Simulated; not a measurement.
# NBi, PBE: a self-consistent calculation at fixed positions

Program: an electronic-structure code (development build), plane waves with its own PAW datasets. The system is an isolated atom, molecule or cluster in a periodic box.

## Input

Lengths are in Å, energies in eV and positions fractional. Keys for the starting density, mixing and convergence are left out.

```yaml
crystal:
  lattice:
    - [11.379799, 0.0, 0.0]
    - [0.0, 13.664831, 0.0]
    - [0.0, 0.0, 11.666612]
  atoms:
    - { symbol: "N", position: [0.443284123, 0.366827454, 0.447461051], spin: 3.0 }
    - { symbol: Bi, position: [0.556715877, 0.633172546, 0.552538949], spin: 3.0 }
kpoints:
  mp_grid: { grid: [1, 1, 1], shift: [0.0, 0.0, 0.0] }
magnetization:
  spin_polarized: true
scf:
  occupations: { method: fermi_dirac }
hamiltonian:
  pseudopotentials: { kind: paw }
  xc: pbe
basis:
  ecutwfc: 420
```

## Result

- Free energy: -12772.8585 eV per cell, -6386.4293 eV per atom (its zero depends on the PAW datasets)
- Energy extrapolated to zero smearing: -12772.8573 eV per cell
- Valence electrons: 20
- k-points at the start of the run: 1
- Spin: collinear
- Total spin moment of the cell: about 0.0 μB

Electrons near each atom are the smooth valence density's integral over a sphere (radii in Å: N 1.02, Bi 1.40). The spheres may overlap, only waves up to 11 Å⁻¹ are summed, and the values aren't ionic charges. The spin moments are the program's own, from other spheres that don't overlap.

| Atom | Electrons | Spin moment, μB |
|---|---|---|
| N 1 | 4.05 | 2.85 |
| Bi 2 | 12.65 | -2.07 |

Long-wave Fourier components of the smooth valence density, as its integral over the cell times exp(-iG·r), in electrons:

| h k l | d, Å | Re | Im |
|---|---|---|---|
| 0 1 0 | 13.665 | -12.9 | 7.02 |
| 0 0 1 | 11.667 | -18.0 | 3.01 |
| 1 0 0 | 11.380 | -17.8 | 3.23 |
| 0 1 1 | 8.873 | 7.26 | -8.19 |
| 0 1 -1 | 8.873 | 16.1 | -4.32 |
| 1 1 0 | 8.745 | 6.80 | -8.25 |
| 1 -1 0 | 8.745 | 16.3 | 4.10 |
| 1 0 1 | 8.146 | 14.1 | -5.54 |
| 1 0 -1 | 8.146 | 18.2 | -0.23 |
| 1 1 1 | 6.997 | -0.85 | 8.38 |
| 1 1 -1 | 6.997 | -11.4 | 6.37 |
| 1 -1 1 | 6.997 | -17.4 | -1.25 |
| 1 -1 -1 | 6.997 | -12.1 | -6.07 |
| 0 2 0 | 6.832 | -1.78 | -8.28 |

This state isn't known to be the ground state.
